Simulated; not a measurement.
# Li2SnAg, r2SCAN with spin-orbit coupling: a self-consistent calculation at fixed positions

Program: an electronic-structure code (development build), plane waves with its own PAW datasets. The cell is a known structure type with other elements put in, at an estimated volume. It was generated, and needn't be a real material.

## Input

Lengths are in Å, energies in eV and positions fractional. Keys for the starting density, mixing and convergence are left out.

```yaml
crystal:
  lattice:
    - [0.0, 3.231978, 3.231978]
    - [3.231978, 0.0, 3.231978]
    - [3.231978, 3.231978, 0.0]
  atoms:
    - { symbol: Li, position: [0.5, 0.5, 0.5] }
    - { symbol: Sn, position: [0.0, 0.0, 0.0] }
    - { symbol: Ag, position: [0.75, 0.75, 0.75] }
    - { symbol: Li, position: [0.25, 0.25, 0.25] }
kpoints:
  mp_grid: { grid: [5, 5, 5], shift: [0.0, 0.0, 0.0] }
magnetization:
  noncollinear: true
  spin_orbit: true
scf:
  occupations: { method: fermi_dirac }
hamiltonian:
  pseudopotentials: { kind: paw_fr }
  xc: r2scan
basis:
  ecutwfc: 500
```

## Result

- Free energy: -14036.4975 eV per cell, -3509.1244 eV per atom (its zero depends on the PAW datasets)
- Energy extrapolated to zero smearing: -14036.4803 eV per cell
- Valence electrons: 39
- k-points at the start of the run: 10
- Spin: spinor wavefunctions, with every site's spin moment under 0.01 μB

Electrons near each atom are the smooth valence density's integral over a sphere (radii in Å: Li 1.40, Sn 1.40, Ag 1.40). The spheres may overlap, only waves up to 11 Å⁻¹ are summed, and the values aren't ionic charges.

| Atom | Electrons |
|---|---|
| Li 1 | 2.69 |
| Sn 2 | 12.37 |
| Ag 3 | 18.19 |
| Li 4 | 2.76 |

Long-wave Fourier components of the smooth valence density, as its integral over the cell times exp(-iG·r), in electrons:

| h k l | d, Å | Re | Im |
|---|---|---|---|
| 0 0 1 | 3.732 | 7.57 | 12.4 |
| 0 1 0 | 3.732 | 7.57 | 12.4 |
| 1 0 0 | 3.732 | 7.57 | 12.4 |
| 1 1 1 | 3.732 | 7.57 | -12.4 |
| 0 1 1 | 3.232 | -4.61 | 0.00 |
| 1 0 1 | 3.232 | -4.61 | 0.00 |
| 1 1 0 | 3.232 | -4.61 | 0.00 |
| 0 1 -1 | 2.285 | 19.1 | 0.00 |
| 1 0 -1 | 2.285 | 19.1 | 0.00 |
| 1 1 2 | 2.285 | 19.1 | 0.00 |
| 1 2 1 | 2.285 | 19.1 | 0.00 |
| 1 -1 0 | 2.285 | 19.1 | 0.00 |
| 2 1 1 | 2.285 | 19.1 | 0.00 |
| 0 1 2 | 1.949 | 3.53 | -6.54 |

This state isn't known to be the ground state.
